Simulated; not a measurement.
# Bi4FeS7, a composed functional +U: a self-consistent calculation at fixed positions

Program: an electronic-structure code (development build), plane waves with its own PAW datasets. The cell is strained, with displaced atoms. It was generated, and needn't be a real material.

## Input

Lengths are in Å, energies in eV and positions fractional. Keys for the starting density, mixing and convergence are left out.

```yaml
crystal:
  lattice:
    - [0.012234, 4.056485, -0.025518]
    - [6.604996, -2.008569, 0.050573]
    - [2.973901, 0.082693, -12.036096]
  atoms:
    - { symbol: Bi, position: [0.132083, 0.278262, 0.061036] }
    - { symbol: Bi, position: [0.86214, 0.751781, 0.946694] }
    - { symbol: Bi, position: [0.298122, 0.654575, 0.329374] }
    - { symbol: Bi, position: [0.741832, 0.359653, 0.661622] }
    - { symbol: Fe, position: [0.961211, 0.997236, 0.520116] }
    - { symbol: S, position: [0.941107, 0.925571, 0.307829] }
    - { symbol: S, position: [0.966907, 0.040629, 0.692806] }
    - { symbol: S, position: [0.253453, 0.491175, 0.850342] }
    - { symbol: S, position: [0.747069, 0.473934, 0.152087] }
    - { symbol: S, position: [0.320073, 0.688784, 0.554148] }
    - { symbol: S, position: [0.643711, 0.281689, 0.468506] }
    - { symbol: S, position: [0.515963, 0.972028, 0.998619] }
kpoints:
  mp_grid: { grid: [5, 3, 2], shift: [0.0, 0.0, 0.5] }
magnetization:
  spin_polarized: false
scf:
  occupations: { method: methfessel_paxton, width: 0.219 }
  lower_state_search: "off"
hamiltonian:
  pseudopotentials: { kind: paw }
  xc: { exchange: slater, correlation: none }
  hubbard: { projectors: atomic, sites: [{ species: Fe, l: d, u_eff: 1.68 }] }
basis:
  ecutwfc: 420
```

## Result

- Free energy: -57600.8851 eV per cell, -4800.0738 eV per atom (its zero depends on the PAW datasets)
- Energy extrapolated to zero smearing: -57600.8955 eV per cell
- Valence electrons: 118
- k-points at the start of the run: 15
- Spin: not polarised

Electrons near each atom are the smooth valence density's integral over a sphere (radii in Å: Bi 1.40, Fe 1.40, S 1.32). The spheres may overlap, only waves up to 11 Å⁻¹ are summed, and the values aren't ionic charges.

| Atom | Electrons |
|---|---|
| Bi 1 | 12.63 |
| Bi 2 | 12.65 |
| Bi 3 | 12.59 |
| Bi 4 | 12.67 |
| Fe 5 | 15.21 |
| S 6 | 5.11 |
| S 7 | 5.22 |
| S 8 | 5.07 |
| S 9 | 5.13 |
| S 10 | 5.05 |
| S 11 | 5.10 |
| S 12 | 5.20 |

Eigenvalues of the Hubbard occupation matrices (for one spin):

- Fe 5 3d: 0.28 0.39 0.95 0.96 0.98

Long-wave Fourier components of the smooth valence density, as its integral over the cell times exp(-iG·r), in electrons:

| h k l | d, Å | Re | Im |
|---|---|---|---|
| 0 0 1 | 12.052 | -5.83 | 1.76 |
| 0 1 0 | 6.427 | -1.02 | 1.61 |
| 0 1 1 | 6.319 | -1.38 | 2.74 |
| 0 0 2 | 6.026 | 23.1 | -6.22 |
| 0 1 -1 | 5.189 | -18.2 | -1.41 |
| 0 1 2 | 5.022 | -11.1 | -0.97 |
| 0 0 3 | 4.017 | 15.4 | 7.14 |
| 0 1 -2 | 3.958 | 41.2 | 0.33 |
| 1 0 0 | 3.871 | 21.3 | 5.80 |
| 1 -1 0 | 3.865 | 10.9 | 7.61 |
| 0 1 3 | 3.834 | -29.3 | 9.17 |
| 1 0 1 | 3.778 | -14.9 | -0.26 |
| 1 -1 -1 | 3.745 | -2.56 | -1.85 |
| 1 -1 1 | 3.619 | 12.4 | -0.04 |

This state isn't known to be the ground state.
